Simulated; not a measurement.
# AuCs, r2SCAN: a self-consistent calculation at fixed positions

Program: an electronic-structure code (development build), plane waves with its own PAW datasets. The cell is a known structure type with other elements put in, then strained and with its atoms displaced. It was generated, and needn't be a real material.

## Input

Lengths are in Å, energies in eV and positions fractional. Keys for the starting density, mixing and convergence are left out.

```yaml
crystal:
  lattice:
    - [4.025223, -0.097016, -0.013741]
    - [-0.097016, 4.00554, 0.059342]
    - [-0.013741, 0.059342, 3.976719]
  atoms:
    - { symbol: Au, position: [0.047042, 0.006477, 0.023566] }
    - { symbol: Cs, position: [0.489044, 0.508504, 0.442862] }
kpoints:
  mp_grid: { grid: [5, 5, 5], shift: [0.0, 0.5, 0.0] }
magnetization:
  spin_polarized: false
scf:
  occupations: { method: fermi_dirac }
  lower_state_search: "off"
hamiltonian:
  pseudopotentials: { kind: paw }
  xc: r2scan
basis:
  ecutwfc: 500
```

## Result

- Free energy: -18849.8058 eV per cell, -9424.9029 eV per atom (its zero depends on the PAW datasets)
- Energy extrapolated to zero smearing: -18849.8058 eV per cell
- Valence electrons: 28
- k-points at the start of the run: 63
- Spin: not polarised

Electrons near each atom are the smooth valence density's integral over a sphere (radii in Å: Au 1.40, Cs 1.40). The spheres may overlap, only waves up to 11 Å⁻¹ are summed, and the values aren't ionic charges.

| Atom | Electrons |
|---|---|
| Au 1 | 17.87 |
| Cs 2 | 6.73 |

Long-wave Fourier components of the smooth valence density, as its integral over the cell times exp(-iG·r), in electrons:

| h k l | d, Å | Re | Im |
|---|---|---|---|
| 1 0 0 | 4.022 | 9.21 | -4.54 |
| 0 1 0 | 4.001 | 9.82 | -0.34 |
| 0 0 1 | 3.975 | 9.94 | -3.74 |
| 1 -1 0 | 2.907 | 13.9 | -2.57 |
| 0 1 1 | 2.862 | 13.7 | -1.33 |
| 1 0 -1 | 2.835 | 13.6 | -2.39 |
| 1 0 1 | 2.819 | 12.4 | -3.73 |
| 0 1 -1 | 2.779 | 13.2 | 0.19 |
| 1 1 0 | 2.770 | 12.8 | -3.58 |
| 1 -1 -1 | 2.376 | 7.58 | -0.61 |
| 1 -1 1 | 2.318 | 6.87 | -4.14 |
| 1 1 1 | 2.291 | 6.43 | -4.56 |
| 1 1 -1 | 2.256 | 7.18 | -1.16 |
| 2 0 0 | 2.011 | 6.52 | -3.91 |

This state isn't known to be the ground state.
